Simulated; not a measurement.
# Cu2O2, PBE +U: a self-consistent calculation at fixed positions

Program: an electronic-structure code (development build), plane waves with its own PAW datasets. The cell is a known structure type with other elements put in, at an estimated volume. It was generated, and needn't be a real material.

## Input

Lengths are in Å, energies in eV and positions fractional. Keys for the starting density, mixing and convergence are left out.

```yaml
crystal:
  lattice:
    - [4.27123688, 2.13561844, 2.13561844]
    - [2.13561844, 4.27123688, 2.13561844]
    - [2.13561844, 2.13561844, 4.27123688]
  atoms:
    - { symbol: Cu, position: [0.0, 0.0, 0.0], spin: 1.0 }
    - { symbol: Cu, position: [0.5, 0.5, 0.5], spin: 1.0 }
    - { symbol: O, position: [0.25, 0.25, 0.25] }
    - { symbol: O, position: [0.75, 0.75, 0.75] }
kpoints:
  mp_grid: { grid: [7, 7, 7], shift: [0.0, 0.0, 0.0] }
magnetization:
  spin_polarized: true
scf:
  occupations: { method: fermi_dirac, width: 0.0264 }
hamiltonian:
  pseudopotentials: { kind: paw }
  xc: pbe
  hubbard:
    sites: [{ species: Cu, l: d, u_eff: 3.36 }]
    projectors: all-electron-ortho-atomic
basis:
  ecutwfc: 420
```

## Result

- Free energy: -14380.2848 eV per cell, -3595.0712 eV per atom (its zero depends on the PAW datasets)
- Energy extrapolated to zero smearing: -14380.2790 eV per cell
- Valence electrons: 50
- k-points at the start of the run: 44
- Spin: collinear, with every site's spin moment under 0.01 μB

Electrons near each atom are the smooth valence density's integral over a sphere (radii in Å: Cu 1.40, O 0.95). The spheres may overlap, only waves up to 11 Å⁻¹ are summed, and the values aren't ionic charges.

| Atom | Electrons |
|---|---|
| Cu 1 | 18.53 |
| Cu 2 | 18.53 |
| O 3 | 5.56 |
| O 4 | 5.56 |

Long-wave Fourier components of the smooth valence density, as its integral over the cell times exp(-iG·r), in electrons:

| h k l | d, Å | Re | Im |
|---|---|---|---|
| 2 2 2 | 2.466 | 18.7 | 0.00 |
| 0 1 1 | 2.466 | 18.7 | 0.00 |
| 1 0 1 | 2.466 | 18.7 | 0.00 |
| 1 1 0 | 2.466 | 18.7 | 0.00 |
| 1 1 2 | 2.136 | 30.5 | 0.00 |
| 1 2 1 | 2.136 | 30.5 | 0.00 |
| 2 1 1 | 2.136 | 30.5 | 0.00 |
| 1 -1 0 | 1.510 | 21.0 | 0.00 |
| 2 3 3 | 1.510 | 21.0 | 0.00 |
| 3 2 3 | 1.510 | 21.0 | 0.00 |
| 3 3 2 | 1.510 | 21.0 | 0.00 |
| 0 1 -1 | 1.510 | 21.0 | 0.00 |
| 1 0 -1 | 1.510 | 21.0 | 0.00 |
| 0 2 0 | 1.288 | 11.7 | 0.00 |

A later search on this cell and these settings reached a state 8.8 meV per atom lower, so the state above isn't the ground state.
